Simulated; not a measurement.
# Te2Cl8PdRb2, r2SCAN: a self-consistent calculation at fixed positions

Program: an electronic-structure code (development build), plane waves with its own PAW datasets. The cell is a known structure type with other elements put in, at an estimated volume. It was generated, and needn't be a real material.

## Input

Lengths are in Å, energies in eV and positions fractional. Keys for the starting density, mixing and convergence are left out.

```yaml
crystal:
  lattice:
    - [5.881491, 3.503136, 0.0]
    - [5.881491, -3.503136, 0.0]
    - [3.449329, 0.0, -9.497577]
  atoms:
    - { symbol: Te, position: [0.1336, 0.1336, 0.6018] }
    - { symbol: Te, position: [0.8664, 0.8664, 0.3982] }
    - { symbol: Cl, position: [0.9191, 0.9191, 0.691] }
    - { symbol: Cl, position: [0.0809, 0.0809, 0.309] }
    - { symbol: Cl, position: [0.8981, 0.3693, 0.865] }
    - { symbol: Cl, position: [0.6307, 0.1019, 0.135] }
    - { symbol: Cl, position: [0.1019, 0.6307, 0.135] }
    - { symbol: Cl, position: [0.3693, 0.8981, 0.865] }
    - { symbol: Pd, position: [0.0, 0.0, 0.0] }
    - { symbol: Rb, position: [0.3732, 0.3732, 0.8335] }
    - { symbol: Rb, position: [0.6268, 0.6268, 0.1665] }
    - { symbol: Cl, position: [0.3472, 0.3472, 0.499] }
    - { symbol: Cl, position: [0.6528, 0.6528, 0.501] }
kpoints:
  mp_grid: { grid: [3, 3, 2], shift: [0.0, 0.0, 0.5] }
magnetization:
  spin_polarized: false
scf:
  occupations: { method: fermi_dirac }
  lower_state_search: "off"
hamiltonian:
  pseudopotentials: { kind: paw }
  xc: r2scan
basis:
  ecutwfc: 500
```

## Result

- Free energy: -36211.5655 eV per cell, -2785.5050 eV per atom (its zero depends on the PAW datasets)
- Energy extrapolated to zero smearing: -36211.4632 eV per cell
- Valence electrons: 124
- k-points at the start of the run: 6
- Spin: not polarised

Electrons near each atom are the smooth valence density's integral over a sphere (radii in Å: Te 1.40, Cl 1.28, Pd 1.40, Rb 1.40). The spheres may overlap, only waves up to 11 Å⁻¹ are summed, and the values aren't ionic charges.

| Atom | Electrons |
|---|---|
| Te 1 | 13.97 |
| Te 2 | 13.97 |
| Cl 3 | 6.23 |
| Cl 4 | 6.23 |
| Cl 5 | 6.21 |
| Cl 6 | 6.21 |
| Cl 7 | 6.21 |
| Cl 8 | 6.21 |
| Pd 9 | 17.26 |
| Rb 10 | 7.45 |
| Rb 11 | 7.45 |
| Cl 12 | 6.22 |
| Cl 13 | 6.22 |

Long-wave Fourier components of the smooth valence density, as its integral over the cell times exp(-iG·r), in electrons:

| h k l | d, Å | Re | Im |
|---|---|---|---|
| 0 0 1 | 9.498 | 0.77 | 0.00 |
| 0 1 0 | 5.918 | 29.0 | 0.00 |
| 1 0 0 | 5.918 | 29.0 | 0.00 |
| 1 1 1 | 5.698 | 30.1 | 0.00 |
| 1 1 0 | 5.528 | 12.0 | 0.00 |
| 0 1 1 | 5.494 | 16.5 | 0.00 |
| 1 0 1 | 5.494 | 16.5 | 0.00 |
| 0 0 2 | 4.749 | 15.9 | 0.00 |
| 0 1 -1 | 4.655 | -14.1 | 0.00 |
| 1 0 -1 | 4.655 | -14.1 | 0.00 |
| 1 1 2 | 4.426 | -0.63 | 0.00 |
| 1 1 -1 | 4.196 | 5.14 | 0.00 |
| 1 0 2 | 4.086 | 5.59 | 0.00 |
| 0 1 2 | 4.086 | 5.59 | 0.00 |

This state isn't known to be the ground state.
